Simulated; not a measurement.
# CaIn2As2, a composed functional: a self-consistent calculation at fixed positions

Program: an electronic-structure code (development build), plane waves with its own PAW datasets. The cell is a known structure type with other elements put in, at an estimated volume. It was generated, and needn't be a real material.

## Input

Lengths are in Å, energies in eV and positions fractional. Keys for the starting density, mixing and convergence are left out.

```yaml
crystal:
  lattice:
    - [2.33396, 4.042538, 0.0]
    - [-2.33396, 4.042538, 0.0]
    - [0.0, 0.0, 7.668727]
  atoms:
    - { symbol: Ca, position: [0.0, 0.0, 0.0] }
    - { symbol: In, position: [0.3333, 0.3334, 0.6342] }
    - { symbol: In, position: [0.6667, 0.6666, 0.3658] }
    - { symbol: As, position: [0.3333, 0.3334, 0.2507] }
    - { symbol: As, position: [0.6667, 0.6666, 0.7493] }
kpoints:
  mp_grid: { grid: [3, 3, 1], shift: [0, 0, 0] }
magnetization:
  spin_polarized: false
scf:
  occupations: { method: fermi_dirac }
hamiltonian:
  pseudopotentials: { kind: paw }
  xc: { exchange: pbe, correlation: pbe, exx: { coeff: 0.295 } }
basis:
  ecutwfc: 420
```

## Result

The hybrid ran on the mesh above. Its free energy and density were then corrected to a 5×5×3 mesh, by adding the change that a PBE run showed between the two meshes.

- Free energy: -22738.0099 eV per cell, -4547.6020 eV per atom (its zero depends on the PAW datasets)
- Valence electrons: 66
- k-points at the start of the run: 4
- Spin: not polarised

Electrons near each atom are the smooth valence density's integral over a sphere (radii in Å: Ca 1.40, In 1.40, As 1.40). The spheres may overlap, only waves up to 11 Å⁻¹ are summed, and the values aren't ionic charges.

| Atom | Electrons |
|---|---|
| Ca 1 | 8.23 |
| In 2 | 11.38 |
| In 3 | 11.38 |
| As 4 | 13.97 |
| As 5 | 13.97 |

Long-wave Fourier components of the smooth valence density, as its integral over the cell times exp(-iG·r), in electrons:

| h k l | d, Å | Re | Im |
|---|---|---|---|
| 0 0 1 | 7.669 | -6.96 | 0.00 |
| 1 1 0 | 4.043 | -14.4 | 0.00 |
| 1 0 0 | 4.043 | -14.4 | 0.00 |
| 0 1 0 | 4.043 | -14.4 | 0.00 |
| 0 0 2 | 3.834 | -18.7 | 0.00 |
| 1 0 1 | 3.576 | 3.86 | 0.00 |
| 1 0 -1 | 3.576 | 20.2 | 0.00 |
| 1 1 1 | 3.576 | 20.2 | 0.00 |
| 1 1 -1 | 3.576 | 3.86 | 0.00 |
| 0 1 1 | 3.576 | 3.87 | 0.00 |
| 0 1 -1 | 3.576 | 20.2 | 0.00 |
| 1 0 2 | 2.782 | 3.54 | 0.00 |
| 1 0 -2 | 2.782 | 27.4 | 0.00 |
| 1 1 2 | 2.782 | 27.4 | 0.00 |

This state isn't known to be the ground state.
